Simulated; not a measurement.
# GaCH3S3, r2SCAN: a self-consistent calculation at fixed positions

Program: an electronic-structure code (development build), plane waves with its own PAW datasets. The system is an isolated atom, molecule or cluster in a periodic box.

## Input

Lengths are in Å, energies in eV and positions fractional. Keys for the starting density, mixing and convergence are left out.

```yaml
crystal:
  lattice:
    - [12.038039, 0.0, 0.0]
    - [0.0, 12.038039, 0.0]
    - [0.0, 0.0, 12.038039]
  atoms:
    - { symbol: Ga, position: [0.5, 0.5, 0.5] }
    - { symbol: C, position: [0.589851159, 0.589851159, 0.589851159] }
    - { symbol: H, position: [0.572207937, 0.572207937, 0.676891768] }
    - { symbol: H, position: [0.676891768, 0.572207937, 0.572207937] }
    - { symbol: H, position: [0.572207937, 0.676891768, 0.572207937] }
    - { symbol: S, position: [0.593950898, 0.406049102, 0.406049102] }
    - { symbol: S, position: [0.406049102, 0.593950898, 0.406049102] }
    - { symbol: S, position: [0.406049102, 0.406049102, 0.593950898] }
kpoints:
  mp_grid: { grid: [1, 1, 1], shift: [0.0, 0.0, 0.0] }
magnetization:
  spin_polarized: false
scf:
  occupations: { method: fermi_dirac, width: 0.0369 }
  lower_state_search: "off"
hamiltonian:
  pseudopotentials: { kind: paw }
  xc: r2scan
basis:
  ecutwfc: 500
```

## Result

- Free energy: -6800.1851 eV per cell, -850.0231 eV per atom (its zero depends on the PAW datasets)
- Energy extrapolated to zero smearing: -6800.1021 eV per cell
- Valence electrons: 38
- k-points at the start of the run: 1
- Spin: not polarised

Electrons near each atom are the smooth valence density's integral over a sphere (radii in Å: Ga 1.40, C 1.06, H 0.66, S 1.32). The spheres may overlap, only waves up to 11 Å⁻¹ are summed, and the values aren't ionic charges.

| Atom | Electrons |
|---|---|
| Ga 1 | 13.93 |
| C 2 | 4.46 |
| H 3 | 0.87 |
| H 4 | 0.87 |
| H 5 | 0.87 |
| S 6 | 5.28 |
| S 7 | 5.28 |
| S 8 | 5.28 |

Long-wave Fourier components of the smooth valence density, as its integral over the cell times exp(-iG·r), in electrons:

| h k l | d, Å | Re | Im |
|---|---|---|---|
| 0 0 1 | 12.038 | -32.2 | 0.51 |
| 0 1 0 | 12.038 | -32.2 | 0.51 |
| 1 0 0 | 12.038 | -32.2 | 0.51 |
| 0 1 1 | 8.512 | 27.3 | -0.88 |
| 0 1 -1 | 8.512 | 27.9 | 0.00 |
| 1 0 1 | 8.512 | 27.3 | -0.88 |
| 1 0 -1 | 8.512 | 27.9 | 0.00 |
| 1 1 0 | 8.512 | 27.3 | -0.88 |
| 1 -1 0 | 8.512 | 27.9 | 0.00 |
| 1 1 1 | 6.950 | -23.1 | -2.60 |
| 1 1 -1 | 6.950 | -24.1 | 4.06 |
| 1 -1 1 | 6.950 | -24.1 | 4.06 |
| 1 -1 -1 | 6.950 | -24.1 | -4.06 |
| 0 0 2 | 6.019 | 19.2 | -0.70 |

This state isn't known to be the ground state.
